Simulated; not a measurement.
# Ni12B4, PBE: a self-consistent calculation at fixed positions

Program: an electronic-structure code (development build), plane waves with its own PAW datasets. The cell is a slab in vacuum. It was generated, and needn't be a real material.

## Input

Lengths are in Å, energies in eV and positions fractional. Keys for the starting density, mixing and convergence are left out.

```yaml
crystal:
  lattice:
    - [8.05099, 0.0, 0.0]
    - [0.187751, 5.345667, 0.0]
    - [0.0, 0.0, 13.838707]
  atoms:
    - { symbol: Ni, position: [0.943726, 0.163965, 0.113568] }
    - { symbol: Ni, position: [0.708522, 0.31184, 0.213168] }
    - { symbol: Ni, position: [0.259499, 0.716923, 0.178096] }
    - { symbol: Ni, position: [0.487284, 0.832991, 0.054468] }
    - { symbol: Ni, position: [0.750841, 0.817484, 0.156063] }
    - { symbol: Ni, position: [0.983309, 0.671395, 0.045421] }
    - { symbol: Ni, position: [0.442839, 0.325313, 0.1069] }
    - { symbol: Ni, position: [0.195597, 0.156621, 0.217216] }
    - { symbol: Ni, position: [0.229915, 0.039638, 0.025501] }
    - { symbol: Ni, position: [0.710576, 0.464795, 0.040317] }
    - { symbol: Ni, position: [0.973036, 0.528548, 0.231859] }
    - { symbol: Ni, position: [0.482762, 0.965867, 0.242671] }
    - { symbol: B, position: [0.173355, 0.394398, 0.087746] }
    - { symbol: B, position: [0.646362, 0.083063, 0.088258] }
    - { symbol: B, position: [0.034091, 0.867886, 0.183403] }
    - { symbol: B, position: [0.532679, 0.624669, 0.183763] }
kpoints:
  mp_grid: { grid: [3, 4, 1], shift: [0.5, 0.5, 0.0] }
magnetization:
  spin_polarized: false
scf:
  occupations: { method: fermi_dirac }
  lower_state_search: "off"
hamiltonian:
  pseudopotentials: { kind: paw }
  xc: pbe
basis:
  ecutwfc: 420
```

## Result

- Free energy: -70690.0167 eV per cell, -4418.1260 eV per atom (its zero depends on the PAW datasets)
- Energy extrapolated to zero smearing: -70689.6381 eV per cell
- Valence electrons: 228
- k-points at the start of the run: 6
- Spin: not polarised

Electrons near each atom are the smooth valence density's integral over a sphere (radii in Å: Ni 1.38, B 1.15). The spheres may overlap, only waves up to 11 Å⁻¹ are summed, and the values aren't ionic charges.

| Atom | Electrons |
|---|---|
| Ni 1 | 17.80 |
| Ni 2 | 17.58 |
| Ni 3 | 17.82 |
| Ni 4 | 17.77 |
| Ni 5 | 18.04 |
| Ni 6 | 17.40 |
| Ni 7 | 17.84 |
| Ni 8 | 17.60 |
| Ni 9 | 17.39 |
| Ni 10 | 17.49 |
| Ni 11 | 17.54 |
| Ni 12 | 17.51 |
| B 13 | 2.61 |
| B 14 | 2.96 |
| B 15 | 2.93 |
| B 16 | 2.79 |

Long-wave Fourier components of the smooth valence density, as the integral over the cell of the density times exp(-iG·r), in electrons:

| h k l | d, Å | Re | Im |
|---|---|---|---|
| 0 0 1 | 13.839 | 131 | -150 |
| 1 0 0 | 8.046 | -2.20 | 1.17 |
| 1 0 1 | 6.956 | 0.14 | 3.13 |
| 1 0 -1 | 6.956 | -3.14 | 1.05 |
| 0 0 2 | 6.919 | -17.6 | -124 |
| 0 1 0 | 5.346 | 7.45 | 1.73 |
| 1 0 2 | 5.246 | 4.00 | 2.31 |
| 1 0 -2 | 5.246 | -8.18 | 0.19 |
| 0 1 1 | 4.987 | -1.32 | 0.92 |
| 0 1 -1 | 4.987 | 6.68 | 11.5 |
| 0 0 3 | 4.613 | -33.7 | -18.6 |
| 1 1 0 | 4.526 | -18.8 | -33.1 |
| 1 -1 0 | 4.382 | -21.0 | -30.9 |
| 1 1 1 | 4.302 | -16.2 | -6.29 |

This state isn't known to be the ground state. Spin polarisation was switched off, and a magnetic state may lie much lower.
